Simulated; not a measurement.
# Ga, a composed functional: a self-consistent calculation at fixed positions

Program: an electronic-structure code (development build), plane waves with its own PAW datasets. The cell is a known structure type with other elements put in, at an estimated volume. It was generated, and needn't be a real material.

## Input

Lengths are in Å, energies in eV and positions fractional. Keys for the starting density, mixing and convergence are left out.

```yaml
crystal:
  lattice:
    - [0.0, 2.791228, 0.0]
    - [2.791228, 0.0, 0.0]
    - [1.395614, 1.395614, -2.55799]
  atoms:
    - { symbol: Ga, position: [0.0, 0.0, 0.0] }
kpoints:
  mp_grid: { grid: [7, 7, 7], shift: [0.0, 0.0, 0.5] }
magnetization:
  spin_polarized: false
scf:
  occupations: { method: fermi_dirac, width: 0.0971 }
  lower_state_search: "off"
hamiltonian:
  pseudopotentials: { kind: paw }
  xc: { exchange: { slater: 0.24, rpw86: 0.76 }, correlation: pbe }
basis:
  ecutwfc: 420
```

## Result

- Free energy: -3779.5350 eV per cell, -3779.5350 eV per atom (its zero depends on the PAW datasets)
- Energy extrapolated to zero smearing: -3779.5288 eV per cell
- Valence electrons: 13
- k-points at the start of the run: 40
- Spin: not polarised

Electrons near each atom are the smooth valence density's integral over a sphere (radii in Å: Ga 1.40). The spheres may overlap, only waves up to 11 Å⁻¹ are summed, and the values aren't ionic charges.

| Atom | Electrons |
|---|---|
| Ga 1 | 11.80 |

Long-wave Fourier components of the smooth valence density, as its integral over the cell times exp(-iG·r), in electrons:

| h k l | d, Å | Re | Im |
|---|---|---|---|
| 0 0 1 | 2.558 | 8.25 | 0.00 |
| 0 1 0 | 2.450 | 8.00 | 0.00 |
| 0 1 1 | 2.450 | 8.00 | 0.00 |
| 1 0 0 | 2.450 | 8.00 | 0.00 |
| 1 0 1 | 2.450 | 8.00 | 0.00 |
| 1 1 1 | 1.974 | 6.83 | 0.00 |
| 1 -1 0 | 1.974 | 6.83 | 0.00 |
| 1 1 0 | 1.563 | 5.60 | 0.00 |
| 1 1 2 | 1.563 | 5.60 | 0.00 |
| 1 -1 1 | 1.563 | 5.60 | 0.00 |
| 1 -1 -1 | 1.563 | 5.60 | 0.00 |
| 0 1 2 | 1.455 | 5.21 | 0.00 |
| 0 1 -1 | 1.455 | 5.21 | 0.00 |
| 1 0 2 | 1.455 | 5.21 | 0.00 |

This state isn't known to be the ground state.
